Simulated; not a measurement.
# O4Cu2Cl5, r2SCAN: a self-consistent calculation at fixed positions

Program: an electronic-structure code (development build), plane waves with its own PAW datasets. The cell is a known structure type with other elements put in, then strained and with its atoms displaced. It was generated, and needn't be a real material.

## Input

Lengths are in Å, energies in eV and positions fractional. Keys for the starting density, mixing and convergence are left out.

```yaml
crystal:
  lattice:
    - [5.580775, 0.147928, -0.017684]
    - [-0.353111, 5.997124, -0.050782]
    - [-1.306841, 2.425273, 7.156182]
  atoms:
    - { symbol: O, position: [0.120493, 0.451917, 0.545393] }
    - { symbol: Cu, position: [0.352033, 0.523713, 0.438693] }
    - { symbol: Cl, position: [0.598898, 0.709212, 0.607076] }
    - { symbol: Cl, position: [0.9411, 0.027883, 0.265759] }
    - { symbol: Cl, position: [0.142069, 0.862118, 0.809318] }
    - { symbol: O, position: [0.4942, 0.30831, 0.435391] }
    - { symbol: Cl, position: [0.760876, 0.661628, 0.048793] }
    - { symbol: O, position: [0.846114, 0.229336, 0.836145] }
    - { symbol: O, position: [0.316113, 0.760692, 0.213417] }
    - { symbol: Cu, position: [0.014617, 0.00263, 0.997558] }
    - { symbol: Cl, position: [0.334519, 0.227081, 0.021568] }
kpoints:
  mp_grid: { grid: [3, 3, 3], shift: [0.5, 0.5, 0.5] }
magnetization:
  spin_polarized: false
scf:
  occupations: { method: fermi_dirac }
  lower_state_search: "off"
hamiltonian:
  pseudopotentials: { kind: paw }
  xc: r2scan
basis:
  ecutwfc: 500
```

## Result

- Free energy: -20935.9652 eV per cell, -1903.2696 eV per atom (its zero depends on the PAW datasets)
- Energy extrapolated to zero smearing: -20935.6799 eV per cell
- Valence electrons: 97
- k-points at the start of the run: 14
- Spin: not polarised

Electrons near each atom are the smooth valence density's integral over a sphere (radii in Å: O 0.95, Cu 1.40, Cl 1.28). The spheres may overlap, only waves up to 11 Å⁻¹ are summed, and the values aren't ionic charges.

| Atom | Electrons |
|---|---|
| O 1 | 5.48 |
| Cu 2 | 20.88 |
| Cl 3 | 6.01 |
| Cl 4 | 6.04 |
| Cl 5 | 6.08 |
| O 6 | 5.58 |
| Cl 7 | 5.97 |
| O 8 | 5.38 |
| O 9 | 5.36 |
| Cu 10 | 19.45 |
| Cl 11 | 5.99 |

Long-wave Fourier components of the smooth valence density, as its integral over the cell times exp(-iG·r), in electrons:

| h k l | d, Å | Re | Im |
|---|---|---|---|
| 0 0 1 | 7.173 | 3.65 | -6.96 |
| 0 1 0 | 5.695 | -0.23 | 3.57 |
| 1 0 0 | 5.505 | 7.99 | -18.0 |
| 0 1 1 | 5.365 | 41.4 | 2.47 |
| 1 0 -1 | 4.758 | 37.4 | 4.42 |
| 1 0 1 | 4.059 | 20.8 | 19.1 |
| 1 -1 -1 | 4.054 | 5.53 | -14.8 |
| 1 1 0 | 4.001 | 32.0 | 7.66 |
| 1 -1 0 | 3.916 | 28.0 | 12.8 |
| 0 1 -1 | 3.899 | 34.2 | -4.78 |
| 1 1 1 | 3.660 | 13.9 | -22.4 |
| 0 1 2 | 3.591 | 1.36 | -10.2 |
| 0 0 2 | 3.587 | 28.2 | 10.1 |
| 1 1 -1 | 3.349 | -1.67 | -11.0 |

This state isn't known to be the ground state.
